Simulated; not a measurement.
# Ce4Sn4Yb4, a composed functional: a self-consistent calculation at fixed positions

Program: an electronic-structure code (development build), plane waves with its own PAW datasets. The cell is a known structure type with other elements put in, at an estimated volume. It was generated, and needn't be a real material.

## Input

Lengths are in Å, energies in eV and positions fractional. Keys for the starting density, mixing and convergence are left out.

```yaml
crystal:
  lattice:
    - [4.652394, 0.0, 0.0]
    - [-2.326192, 4.029094, 0.0]
    - [0.0, 0.0, 16.773112]
  atoms:
    - { symbol: Ce, position: [0.0, 0.0, 0.0] }
    - { symbol: Ce, position: [0.0, 0.0, 0.5] }
    - { symbol: Sn, position: [0.33333, 0.66667, 0.11244] }
    - { symbol: Sn, position: [0.66667, 0.33333, 0.61244] }
    - { symbol: Sn, position: [0.33333, 0.66667, 0.38756] }
    - { symbol: Sn, position: [0.66667, 0.33333, 0.88756] }
    - { symbol: Yb, position: [0.66667, 0.33333, 0.15846] }
    - { symbol: Yb, position: [0.33333, 0.66667, 0.65846] }
    - { symbol: Yb, position: [0.66667, 0.33333, 0.34154] }
    - { symbol: Yb, position: [0.33333, 0.66667, 0.84154] }
    - { symbol: Ce, position: [0.0, 0.0, 0.25] }
    - { symbol: Ce, position: [0.0, 0.0, 0.75] }
kpoints:
  mp_grid: { grid: [5, 5, 1], shift: [0.0, 0.0, 0.0] }
magnetization:
  spin_polarized: false
scf:
  occupations: { method: fermi_dirac, width: 0.0133 }
  lower_state_search: standard
hamiltonian:
  pseudopotentials: { kind: paw }
  xc: { exchange: r2scan, correlation: pbe }
basis:
  ecutwfc: 500
```

## Result

- Free energy: -105724.1488 eV per cell, -8810.3457 eV per atom (its zero depends on the PAW datasets)
- Energy extrapolated to zero smearing: -105724.1378 eV per cell
- Valence electrons: 200
- k-points at the start of the run: 5
- Spin: not polarised

Electrons near each atom are the smooth valence density's integral over a sphere (radii in Å: Ce 1.40, Sn 1.40, Yb 1.40). The spheres may overlap, only waves up to 11 Å⁻¹ are summed, and the values aren't ionic charges.

| Atom | Electrons |
|---|---|
| Ce 1 | 9.24 |
| Ce 2 | 9.24 |
| Sn 3 | 12.58 |
| Sn 4 | 12.58 |
| Sn 5 | 12.58 |
| Sn 6 | 12.58 |
| Yb 7 | 22.38 |
| Yb 8 | 22.38 |
| Yb 9 | 22.38 |
| Yb 10 | 22.38 |
| Ce 11 | 9.51 |
| Ce 12 | 9.51 |

Long-wave Fourier components of the smooth valence density, as its integral over the cell times exp(-iG·r), in electrons:

| h k l | d, Å | Re | Im |
|---|---|---|---|
| 0 0 2 | 8.387 | -28.9 | 0.00 |
| 0 0 4 | 4.193 | -63.0 | 0.00 |
| 1 -1 0 | 4.029 | -31.4 | 0.00 |
| 0 1 0 | 4.029 | -31.4 | 0.00 |
| 1 0 0 | 4.029 | -31.4 | 0.00 |
| 1 -1 1 | 3.918 | -32.1 | 0.00 |
| 1 -1 -1 | 3.918 | 32.1 | 0.00 |
| 0 1 1 | 3.918 | -32.1 | 0.00 |
| 0 1 -1 | 3.918 | 32.1 | 0.00 |
| 1 0 1 | 3.918 | 32.1 | 0.00 |
| 1 0 -1 | 3.918 | -32.1 | 0.00 |
| 0 1 2 | 3.632 | 11.8 | 0.00 |
| 0 1 -2 | 3.632 | 11.8 | 0.00 |
| 1 0 2 | 3.632 | 11.8 | 0.00 |

This state isn't known to be the ground state.
